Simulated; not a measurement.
# Bi8Rh4, PBE: a self-consistent calculation at fixed positions

Program: an electronic-structure code (development build), plane waves with its own PAW datasets. The cell is disordered. It was generated, and needn't be a real material.

## Input

Lengths are in Å, energies in eV and positions fractional. Keys for the starting density, mixing and convergence are left out.

```yaml
crystal:
  lattice:
    - [7.458101, -0.438302, 0.891783]
    - [1.033402, 5.543104, -0.054902]
    - [0.925928, 0.852728, 7.075026]
  atoms:
    - { symbol: Bi, position: [0.425336, 0.772725, 0.165065] }
    - { symbol: Bi, position: [0.540466, 0.067935, 0.768875] }
    - { symbol: Bi, position: [0.161013, 0.234601, 0.963656] }
    - { symbol: Bi, position: [0.817225, 0.86326, 0.094896] }
    - { symbol: Bi, position: [0.919636, 0.344936, 0.338882] }
    - { symbol: Bi, position: [0.556221, 0.184326, 0.352955] }
    - { symbol: Bi, position: [0.68953, 0.406398, 0.959108] }
    - { symbol: Bi, position: [0.595235, 0.669498, 0.503538] }
    - { symbol: Rh, position: [0.885916, 0.761094, 0.685494] }
    - { symbol: Rh, position: [0.194786, 0.011465, 0.487962] }
    - { symbol: Rh, position: [0.264945, 0.724373, 0.840653] }
    - { symbol: Rh, position: [0.231721, 0.500068, 0.514143] }
kpoints:
  mp_grid: { grid: [3, 3, 3], shift: [0.0, 0.5, 0.5] }
magnetization:
  spin_polarized: false
scf:
  occupations: { method: fermi_dirac }
  lower_state_search: "off"
hamiltonian:
  pseudopotentials: { kind: paw }
  xc: pbe
basis:
  ecutwfc: 420
```

## Result

- Free energy: -124776.7269 eV per cell, -10398.0606 eV per atom (its zero depends on the PAW datasets)
- Energy extrapolated to zero smearing: -124776.5411 eV per cell
- Valence electrons: 188
- k-points at the start of the run: 14
- Spin: not polarised

Electrons near each atom are the smooth valence density's integral over a sphere (radii in Å: Bi 1.40, Rh 1.40). The spheres may overlap, only waves up to 11 Å⁻¹ are summed, and the values aren't ionic charges.

| Atom | Electrons |
|---|---|
| Bi 1 | 12.98 |
| Bi 2 | 12.97 |
| Bi 3 | 12.80 |
| Bi 4 | 12.89 |
| Bi 5 | 12.88 |
| Bi 6 | 13.07 |
| Bi 7 | 12.94 |
| Bi 8 | 12.98 |
| Rh 9 | 15.99 |
| Rh 10 | 16.00 |
| Rh 11 | 16.02 |
| Rh 12 | 16.01 |

Long-wave Fourier components of the smooth valence density, as its integral over the cell times exp(-iG·r), in electrons:

| h k l | d, Å | Re | Im |
|---|---|---|---|
| 1 0 0 | 7.275 | -11.2 | -6.76 |
| 0 0 1 | 6.942 | -12.2 | 7.07 |
| 1 0 1 | 5.704 | 8.39 | 15.8 |
| 0 1 0 | 5.565 | 2.55 | 15.1 |
| 1 1 0 | 4.640 | -4.43 | -5.10 |
| 0 1 1 | 4.584 | -13.1 | 0.37 |
| 1 0 -1 | 4.538 | -10.6 | 7.42 |
| 1 1 1 | 4.350 | -12.5 | -6.45 |
| 1 -1 0 | 4.229 | -5.94 | 1.14 |
| 0 1 -1 | 4.135 | 21.1 | -1.14 |
| 1 -1 1 | 3.696 | 9.27 | 4.74 |
| 2 0 0 | 3.638 | -19.7 | -7.92 |
| 2 0 1 | 3.569 | -1.10 | -4.70 |
| 1 -1 -1 | 3.533 | -15.9 | 1.03 |

This state isn't known to be the ground state.
